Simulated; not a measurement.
# AgZn, PBE: a self-consistent calculation at fixed positions

Program: an electronic-structure code (development build), plane waves with its own PAW datasets. The system is an isolated atom, molecule or cluster in a periodic box.

## Input

Lengths are in Å, energies in eV and positions fractional. Keys for the starting density, mixing and convergence are left out.

```yaml
crystal:
  lattice:
    - [12.713661, 0.0, 0.0]
    - [0.0, 10.756956, 0.0]
    - [0.0, 0.0, 9.999615]
  atoms:
    - { symbol: Ag, position: [0.10043, 0.272484, 0.902274] }
    - { symbol: Zn, position: [0.175102, 0.073444, 0.024454] }
kpoints:
  mp_grid: { grid: [1, 1, 1], shift: [0.0, 0.0, 0.0] }
magnetization:
  spin_polarized: false
scf:
  occupations: { method: fermi_dirac, width: 0.148 }
  lower_state_search: "off"
hamiltonian:
  pseudopotentials: { kind: paw }
  xc: pbe
basis:
  ecutwfc: 420
```

## Result

- Free energy: -10906.5532 eV per cell, -5453.2766 eV per atom (its zero depends on the PAW datasets)
- Energy extrapolated to zero smearing: -10906.4506 eV per cell
- Valence electrons: 31
- k-points at the start of the run: 1
- Spin: not polarised

Electrons near each atom are the smooth valence density's integral over a sphere (radii in Å: Ag 1.40, Zn 1.40). The spheres may overlap, only waves up to 11 Å⁻¹ are summed, and the values aren't ionic charges.

| Atom | Electrons |
|---|---|
| Ag 1 | 17.87 |
| Zn 2 | 10.85 |

Long-wave Fourier components of the smooth valence density, as its integral over the cell times exp(-iG·r), in electrons:

| h k l | d, Å | Re | Im |
|---|---|---|---|
| 1 0 0 | 12.714 | 20.2 | -21.3 |
| 0 1 0 | 10.757 | 7.75 | -23.3 |
| 0 0 1 | 10.000 | 26.3 | 8.75 |
| 1 1 0 | 8.212 | -12.4 | -24.1 |
| 1 -1 0 | 8.212 | 17.5 | 9.08 |
| 1 0 1 | 7.860 | 21.3 | -11.0 |
| 1 0 -1 | 7.860 | 12.2 | -25.9 |
| 0 1 1 | 7.324 | 17.1 | -22.1 |
| 0 1 -1 | 7.324 | -1.50 | -16.2 |
| 2 0 0 | 6.357 | -1.19 | -25.1 |
| 1 1 1 | 6.346 | -4.27 | -27.7 |
| 1 1 -1 | 6.346 | -15.1 | -13.9 |
| 1 -1 1 | 6.346 | 5.52 | 9.38 |
| 1 -1 -1 | 6.346 | 24.9 | 2.66 |

This state isn't known to be the ground state.
